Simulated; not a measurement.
# CdAs, PBE: a self-consistent calculation at fixed positions

Program: an electronic-structure code (development build), plane waves with its own PAW datasets. The system is an isolated atom, molecule or cluster in a periodic box.

## Input

Lengths are in Å, energies in eV and positions fractional. Keys for the starting density, mixing and convergence are left out.

```yaml
crystal:
  lattice:
    - [9.2847, 0.0, 0.0]
    - [0.0, 8.921256, 0.0]
    - [0.0, 0.0, 10.766972]
  atoms:
    - { symbol: Cd, position: [0.487428, 0.525047, 0.121149] }
    - { symbol: As, position: [0.323672, 0.427737, 0.886403] }
kpoints:
  mp_grid: { grid: [1, 1, 1], shift: [0.0, 0.0, 0.0] }
magnetization:
  spin_polarized: false
scf:
  occupations: { method: fermi_dirac }
  lower_state_search: "off"
hamiltonian:
  pseudopotentials: { kind: paw }
  xc: pbe
basis:
  ecutwfc: 420
```

## Result

- Free energy: -13106.3530 eV per cell, -6553.1765 eV per atom (its zero depends on the PAW datasets)
- Energy extrapolated to zero smearing: -13106.1618 eV per cell
- Valence electrons: 35
- k-points at the start of the run: 1
- Spin: not polarised

Electrons near each atom are the smooth valence density's integral over a sphere (radii in Å: Cd 1.40, As 1.40). The spheres may overlap, only waves up to 11 Å⁻¹ are summed, and the values aren't ionic charges.

| Atom | Electrons |
|---|---|
| Cd 1 | 18.54 |
| As 2 | 13.50 |

Long-wave Fourier components of the smooth valence density, as its integral over the cell times exp(-iG·r), in electrons:

| h k l | d, Å | Re | Im |
|---|---|---|---|
| 0 0 1 | 10.767 | 24.9 | -3.65 |
| 1 0 0 | 9.285 | -25.3 | -14.3 |
| 0 1 0 | 8.921 | -31.4 | -3.31 |
| 1 0 1 | 7.031 | -10.8 | -1.95 |
| 1 0 -1 | 7.031 | -24.9 | -18.9 |
| 0 1 1 | 6.870 | -16.5 | 1.80 |
| 0 1 -1 | 6.870 | -28.2 | -6.82 |
| 1 1 0 | 6.433 | 18.1 | 12.2 |
| 1 -1 0 | 6.433 | 28.2 | 12.4 |
| 1 1 1 | 5.522 | 3.19 | -2.88 |
| 1 1 -1 | 5.522 | 22.1 | 20.8 |
| 1 -1 1 | 5.522 | 17.8 | 4.07 |
| 1 -1 -1 | 5.522 | 22.5 | 13.9 |
| 0 0 2 | 5.383 | 2.79 | -4.40 |

This state isn't known to be the ground state.
